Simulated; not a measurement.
# Be2HgSe4, a composed functional: a self-consistent calculation at fixed positions

Program: an electronic-structure code (development build), plane waves with its own PAW datasets. The cell is a known structure type with other elements put in, at an estimated volume. It was generated, and needn't be a real material.

## Input

Lengths are in Å, energies in eV and positions fractional. Keys for the starting density, mixing and convergence are left out.

```yaml
crystal:
  lattice:
    - [0.0, 5.587259, 0.0]
    - [5.587259, 0.0, 0.0]
    - [2.79363, 2.79363, -5.256409]
  atoms:
    - { symbol: Be, position: [0.75, 0.25, 0.5] }
    - { symbol: Hg, position: [0.0, 0.0, 0.0] }
    - { symbol: Se, position: [0.403, 0.413, 0.724] }
    - { symbol: Se, position: [0.587, 0.127, 0.276] }
    - { symbol: Se, position: [0.873, 0.863, 0.724] }
    - { symbol: Se, position: [0.137, 0.597, 0.276] }
    - { symbol: Be, position: [0.5, 0.5, 0.0] }
kpoints:
  mp_grid: { grid: [4, 4, 4], shift: [0.0, 0.0, 0.5] }
magnetization:
  spin_polarized: false
scf:
  occupations: { method: fermi_dirac }
  lower_state_search: "off"
hamiltonian:
  pseudopotentials: { kind: paw }
  xc: { exchange: r2scan, correlation: pbe }
basis:
  ecutwfc: 500
```

## Result

- Free energy: -35925.3884 eV per cell, -5132.1983 eV per atom (its zero depends on the PAW datasets)
- Energy extrapolated to zero smearing: -35925.2936 eV per cell
- Valence electrons: 88
- k-points at the start of the run: 12
- Spin: not polarised

Electrons near each atom are the smooth valence density's integral over a sphere (radii in Å: Be 1.31, Hg 1.40, Se 1.40). The spheres may overlap, only waves up to 11 Å⁻¹ are summed, and the values aren't ionic charges.

| Atom | Electrons |
|---|---|
| Be 1 | 1.74 |
| Hg 2 | 18.66 |
| Se 3 | 15.00 |
| Se 4 | 15.00 |
| Se 5 | 15.00 |
| Se 6 | 15.00 |
| Be 7 | 1.78 |

Long-wave Fourier components of the smooth valence density, as its integral over the cell times exp(-iG·r), in electrons:

| h k l | d, Å | Re | Im |
|---|---|---|---|
| 0 0 1 | 5.256 | 7.78 | 0.00 |
| 0 1 1 | 4.934 | 10.9 | -0.16 |
| 1 0 1 | 4.934 | 10.9 | 0.16 |
| 0 1 0 | 4.934 | 10.9 | 0.16 |
| 1 0 0 | 4.934 | 10.9 | -0.16 |
| 1 -1 0 | 3.951 | 15.6 | 0.00 |
| 1 1 1 | 3.951 | 15.6 | 0.00 |
| 1 1 0 | 3.158 | 14.0 | 43.6 |
| 1 1 2 | 3.158 | 14.0 | -43.6 |
| 1 -1 1 | 3.158 | 14.0 | 43.6 |
| 1 -1 -1 | 3.158 | 14.0 | -43.6 |
| 0 1 2 | 2.969 | 16.5 | -1.11 |
| 0 1 -1 | 2.969 | 16.5 | 1.11 |
| 1 0 2 | 2.969 | 16.5 | 1.11 |

This state isn't known to be the ground state.
